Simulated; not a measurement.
# Hg2Sm2Cs2Se6, PBE: a self-consistent calculation at fixed positions

Program: an electronic-structure code (development build), plane waves with its own PAW datasets. The cell is a known structure type with other elements put in, then strained and with its atoms displaced. It was generated, and needn't be a real material.

## Input

Lengths are in Å, energies in eV and positions fractional. Keys for the starting density, mixing and convergence are left out.

```yaml
crystal:
  lattice:
    - [4.336186, -0.009044, -0.010346]
    - [2.184401, -7.802788, 0.031]
    - [0.02678, 0.05193, -11.187954]
  atoms:
    - { symbol: Hg, position: [0.481222, 0.099339, 0.743467] }
    - { symbol: Hg, position: [0.533021, 0.932604, 0.221773] }
    - { symbol: Sm, position: [0.040594, 0.983563, 0.97664] }
    - { symbol: Sm, position: [0.016305, 0.994034, 0.520621] }
    - { symbol: Cs, position: [0.753297, 0.527167, 0.740469] }
    - { symbol: Cs, position: [0.217524, 0.490333, 0.25995] }
    - { symbol: Se, position: [0.38935, 0.242109, 0.921152] }
    - { symbol: Se, position: [0.61456, 0.75812, 0.447482] }
    - { symbol: Se, position: [0.690349, 0.724345, 0.040906] }
    - { symbol: Se, position: [0.393802, 0.262464, 0.550793] }
    - { symbol: Se, position: [0.032303, 0.894759, 0.734215] }
    - { symbol: Se, position: [0.980197, 0.120825, 0.268918] }
kpoints:
  mp_grid: { grid: [4, 3, 2], shift: [0.5, 0.0, 0.0] }
magnetization:
  spin_polarized: false
scf:
  occupations: { method: fermi_dirac }
  lower_state_search: "off"
hamiltonian:
  pseudopotentials: { kind: paw }
  xc: pbe
basis:
  ecutwfc: 420
```

## Result

- Free energy: -88275.5947 eV per cell, -7356.2996 eV per atom (its zero depends on the PAW datasets)
- Energy extrapolated to zero smearing: -88274.7816 eV per cell
- Valence electrons: 186
- k-points at the start of the run: 12
- Spin: not polarised

Electrons near each atom are the smooth valence density's integral over a sphere (radii in Å: Hg 1.40, Sm 1.40, Cs 1.40, Se 1.40). The spheres may overlap, only waves up to 11 Å⁻¹ are summed, and the values aren't ionic charges.

| Atom | Electrons |
|---|---|
| Hg 1 | 18.93 |
| Hg 2 | 18.62 |
| Sm 3 | 13.63 |
| Sm 4 | 13.74 |
| Cs 5 | 6.71 |
| Cs 6 | 6.70 |
| Se 7 | 15.26 |
| Se 8 | 14.98 |
| Se 9 | 15.01 |
| Se 10 | 15.04 |
| Se 11 | 15.29 |
| Se 12 | 15.03 |

Long-wave Fourier components of the smooth valence density, as its integral over the cell times exp(-iG·r), in electrons:

| h k l | d, Å | Re | Im |
|---|---|---|---|
| 0 0 1 | 11.188 | -2.62 | 7.71 |
| 0 1 0 | 7.798 | 66.1 | -1.62 |
| 0 1 -1 | 6.425 | -17.5 | 0.44 |
| 0 1 1 | 6.370 | 16.1 | 7.46 |
| 0 0 2 | 5.594 | -5.65 | -1.23 |
| 0 1 -2 | 4.565 | -21.9 | 12.1 |
| 0 1 2 | 4.525 | -8.50 | 6.20 |
| 1 1 0 | 4.182 | -22.8 | 4.08 |
| 1 0 0 | 4.173 | -16.5 | 0.82 |
| 1 1 1 | 3.920 | -33.9 | 4.24 |
| 1 0 1 | 3.919 | 12.7 | 0.94 |
| 1 1 -1 | 3.915 | 19.0 | -5.99 |
| 1 0 -1 | 3.901 | -12.1 | 4.80 |
| 0 2 0 | 3.899 | -1.39 | -3.25 |

This state isn't known to be the ground state.
